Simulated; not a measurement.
# VCl2, r2SCAN: a self-consistent calculation at fixed positions

Program: an electronic-structure code (development build), plane waves with its own PAW datasets. The cell is a slab in vacuum. It was generated, and needn't be a real material.

## Input

Lengths are in Å, energies in eV and positions fractional. Keys for the starting density, mixing and convergence are left out.

```yaml
crystal:
  lattice:
    - [3.621002, 0.0, 0.0]
    - [-0.296222, 5.945599, 0.0]
    - [0.0, 0.0, 11.111067]
  atoms:
    - { symbol: V, position: [0.034975, 0.978374, 0.037474] }
    - { symbol: Cl, position: [0.587991, 0.24069, 0.144993] }
    - { symbol: Cl, position: [0.064545, 0.730518, 0.233243] }
kpoints:
  mp_grid: { grid: [5, 3, 1], shift: [0.5, 0.5, 0.0] }
magnetization:
  spin_polarized: true
scf:
  occupations: { method: fermi_dirac }
hamiltonian:
  pseudopotentials: { kind: paw }
  xc: r2scan
basis:
  ecutwfc: 500
```

## Result

- Free energy: -5084.8050 eV per cell, -1694.9350 eV per atom (its zero depends on the PAW datasets)
- Energy extrapolated to zero smearing: -5084.7904 eV per cell
- Valence electrons: 27
- k-points at the start of the run: 8
- Spin: collinear
- Total spin moment of the cell: about 3.0 μB

Electrons near each atom are the smooth valence density's integral over a sphere (radii in Å: V 1.40, Cl 1.28). The spheres may overlap, only waves up to 11 Å⁻¹ are summed, and the values aren't ionic charges. The spin moments are the program's own, from other spheres that don't overlap.

| Atom | Electrons | Spin moment, μB |
|---|---|---|
| V 1 | 11.49 | 2.62 |
| Cl 2 | 6.11 | -0.06 |
| Cl 3 | 6.08 | -0.15 |

Long-wave Fourier components of the smooth valence density, as the integral over the cell of the density times exp(-iG·r), in electrons:

| h k l | d, Å | Re | Im |
|---|---|---|---|
| 0 0 1 | 11.111 | 16.7 | -15.1 |
| 0 1 0 | 5.946 | 10.6 | 1.49 |
| 0 0 2 | 5.556 | 2.56 | -12.0 |
| 0 1 1 | 5.242 | 11.9 | -3.65 |
| 0 1 -1 | 5.242 | 8.87 | 0.62 |
| 0 1 2 | 4.059 | 6.03 | -7.08 |
| 0 1 -2 | 4.059 | 12.1 | 2.06 |
| 0 0 3 | 3.704 | 1.56 | -3.84 |
| 1 0 0 | 3.616 | 9.27 | -1.43 |
| 1 0 1 | 3.439 | 6.39 | -3.82 |
| 1 0 -1 | 3.439 | 7.14 | 2.35 |
| 1 -1 0 | 3.160 | 3.99 | -9.33 |
| 0 1 3 | 3.144 | 2.05 | -3.12 |
| 0 1 -3 | 3.144 | 10.7 | 8.90 |

This state isn't known to be the ground state.
